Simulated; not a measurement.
# Hf7O16, r2SCAN +U: a self-consistent calculation at fixed positions

Program: an electronic-structure code (development build), plane waves with its own PAW datasets. The cell is a crystal's, with a point defect. It was generated, and needn't be a real material.

## Input

Lengths are in Å, energies in eV and positions fractional. Keys for the starting density, mixing and convergence are left out.

```yaml
crystal:
  lattice:
    - [0.0, 5.15275403, 5.15275403]
    - [5.15275403, 0.0, 5.15275403]
    - [5.15275403, 5.15275403, 0.0]
  atoms:
    - { symbol: Hf, position: [0.0, 0.0, 0.5] }
    - { symbol: Hf, position: [0.0, 0.5, 0.0] }
    - { symbol: Hf, position: [0.0, 0.5, 0.5] }
    - { symbol: Hf, position: [0.5, 0.0, 0.0] }
    - { symbol: Hf, position: [0.5, 0.0, 0.5] }
    - { symbol: Hf, position: [0.5, 0.5, 0.0] }
    - { symbol: Hf, position: [0.5, 0.5, 0.5] }
    - { symbol: O, position: [0.125, 0.125, 0.125] }
    - { symbol: O, position: [0.125, 0.125, 0.625] }
    - { symbol: O, position: [0.125, 0.625, 0.125] }
    - { symbol: O, position: [0.125, 0.625, 0.625] }
    - { symbol: O, position: [0.625, 0.125, 0.125] }
    - { symbol: O, position: [0.625, 0.125, 0.625] }
    - { symbol: O, position: [0.625, 0.625, 0.125] }
    - { symbol: O, position: [0.625, 0.625, 0.625] }
    - { symbol: O, position: [0.375, 0.375, 0.375] }
    - { symbol: O, position: [0.375, 0.375, 0.875] }
    - { symbol: O, position: [0.375, 0.875, 0.375] }
    - { symbol: O, position: [0.375, 0.875, 0.875], spin: 1.0 }
    - { symbol: O, position: [0.875, 0.375, 0.375] }
    - { symbol: O, position: [0.875, 0.375, 0.875] }
    - { symbol: O, position: [0.875, 0.875, 0.375] }
    - { symbol: O, position: [0.875, 0.875, 0.875], spin: 1.0 }
kpoints:
  mp_grid: { grid: [3, 3, 3], shift: [0.0, 0.0, 0.0] }
magnetization:
  spin_polarized: true
scf:
  occupations: { method: fermi_dirac, width: 0.0255 }
hamiltonian:
  pseudopotentials: { kind: paw }
  xc: r2scan
  hubbard:
    projectors: all-electron-ortho-atomic
    sites: [{ species: O, l: p, u_eff: 5.18 }]
basis:
  ecutwfc: 500
total_charge: -2
```

## Result

- Free energy: -119199.8095 eV per cell, -5182.6004 eV per atom (its zero depends on the PAW datasets)
- Energy extrapolated to zero smearing: -119199.8095 eV per cell
- Valence electrons: 280
- k-points at the start of the run: 8
- Spin: collinear

Electrons near each atom are the smooth valence density's integral over a sphere (radii in Å: Hf 1.40, O 0.95). The spheres may overlap, only waves up to 11 Å⁻¹ are summed, and the values aren't ionic charges. The spin moments are the program's own, from other spheres that don't overlap.

| Atom | Electrons | Spin moment, μB |
|---|---|---|
| Hf 1 | 23.87 | -0.01 |
| Hf 2 | 23.87 | -0.01 |
| Hf 3 | 23.86 | 0.00 |
| Hf 4 | 23.88 | -0.02 |
| Hf 5 | 23.87 | -0.01 |
| Hf 6 | 23.87 | -0.01 |
| Hf 7 | 23.87 | 0.00 |
| O 8 | 5.79 | 0.06 |
| O 9 | 5.81 | 0.07 |
| O 10 | 5.81 | 0.07 |
| O 11 | 5.91 | 0.02 |
| O 12 | 5.79 | 0.06 |
| O 13 | 5.91 | 0.03 |
| O 14 | 5.91 | 0.03 |
| O 15 | 5.91 | 0.02 |
| O 16 | 5.91 | 0.01 |
| O 17 | 5.91 | 0.00 |
| O 18 | 5.91 | 0.00 |
| O 19 | 5.59 | 0.80 |
| O 20 | 5.91 | 0.01 |
| O 21 | 5.80 | 0.01 |
| O 22 | 5.80 | 0.01 |
| O 23 | 5.59 | 0.80 |

Long-wave Fourier components of the smooth valence density, as its integral over the cell times exp(-iG·r), in electrons:

| h k l | d, Å | Re | Im |
|---|---|---|---|
| 0 0 1 | 5.950 | -22.7 | -0.34 |
| 0 1 0 | 5.950 | -22.7 | -0.34 |
| 1 0 0 | 5.950 | -22.3 | -0.03 |
| 1 1 1 | 5.950 | -22.3 | 0.03 |
| 0 1 1 | 5.153 | -21.8 | -0.61 |
| 1 0 1 | 5.153 | -21.8 | 0.00 |
| 1 1 0 | 5.153 | -21.8 | 0.00 |
| 0 1 -1 | 3.643 | -19.7 | 0.00 |
| 1 0 -1 | 3.643 | -19.1 | 0.00 |
| 1 1 2 | 3.643 | -19.1 | 0.00 |
| 1 2 1 | 3.643 | -19.1 | 0.00 |
| 1 -1 0 | 3.643 | -19.1 | 0.00 |
| 2 1 1 | 3.643 | -18.5 | 0.00 |
| 0 1 2 | 3.107 | -17.3 | -0.33 |

This state isn't known to be the ground state.
